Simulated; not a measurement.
# NCH3, r2SCAN: a self-consistent calculation at fixed positions

Program: an electronic-structure code (development build), plane waves with its own PAW datasets. The system is an isolated atom, molecule or cluster in a periodic box.

## Input

Lengths are in Å, energies in eV and positions fractional. Keys for the starting density, mixing and convergence are left out.

```yaml
crystal:
  lattice:
    - [11.664738, 0.0, 0.0]
    - [0.0, 10.495661, 0.0]
    - [0.0, 0.0, 9.469002]
  atoms:
    - { symbol: "N", position: [0.547578859, 0.418589138, 0.53602611] }
    - { symbol: C, position: [0.459424794, 0.482999881, 0.499323264] }
    - { symbol: H, position: [0.623363218, 0.467341738, 0.529890755] }
    - { symbol: H, position: [0.376636782, 0.431600284, 0.509466486] }
    - { symbol: H, position: [0.462002655, 0.581410862, 0.46397389] }
kpoints:
  mp_grid: { grid: [1, 1, 1], shift: [0.0, 0.0, 0.0] }
magnetization:
  spin_polarized: false
scf:
  occupations: { method: fermi_dirac }
  lower_state_search: "off"
hamiltonian:
  pseudopotentials: { kind: paw }
  xc: r2scan
basis:
  ecutwfc: 500
```

## Result

- Free energy: -683.8293 eV per cell, -136.7659 eV per atom (its zero depends on the PAW datasets)
- Energy extrapolated to zero smearing: -683.8293 eV per cell
- Valence electrons: 12
- k-points at the start of the run: 1
- Spin: not polarised

Electrons near each atom are the smooth valence density's integral over a sphere (radii in Å: N 1.02, C 1.06, H 0.66). The spheres may overlap, only waves up to 11 Å⁻¹ are summed, and the values aren't ionic charges.

| Atom | Electrons |
|---|---|
| N 1 | 5.37 |
| C 2 | 4.73 |
| H 3 | 0.96 |
| H 4 | 0.86 |
| H 5 | 0.88 |

Long-wave Fourier components of the smooth valence density, as its integral over the cell times exp(-iG·r), in electrons:

| h k l | d, Å | Re | Im |
|---|---|---|---|
| 1 0 0 | 11.665 | -10.8 | 0.27 |
| 0 1 0 | 10.496 | -10.6 | -3.07 |
| 0 0 1 | 9.469 | -11.2 | 1.15 |
| 1 1 0 | 7.802 | 10.1 | 2.59 |
| 1 -1 0 | 7.802 | 8.88 | -2.86 |
| 1 0 1 | 7.352 | 9.62 | -1.25 |
| 1 0 -1 | 7.352 | 10.5 | 0.80 |
| 0 1 1 | 7.031 | 10.6 | 1.90 |
| 0 1 -1 | 7.031 | 9.21 | 3.82 |
| 1 1 1 | 6.021 | -9.72 | -1.43 |
| 1 1 -1 | 6.021 | -9.19 | -3.43 |
| 1 -1 1 | 6.021 | -7.30 | 3.33 |
| 1 -1 -1 | 6.021 | -9.36 | 1.93 |
| 2 0 0 | 5.832 | 7.70 | -0.53 |

This state isn't known to be the ground state.
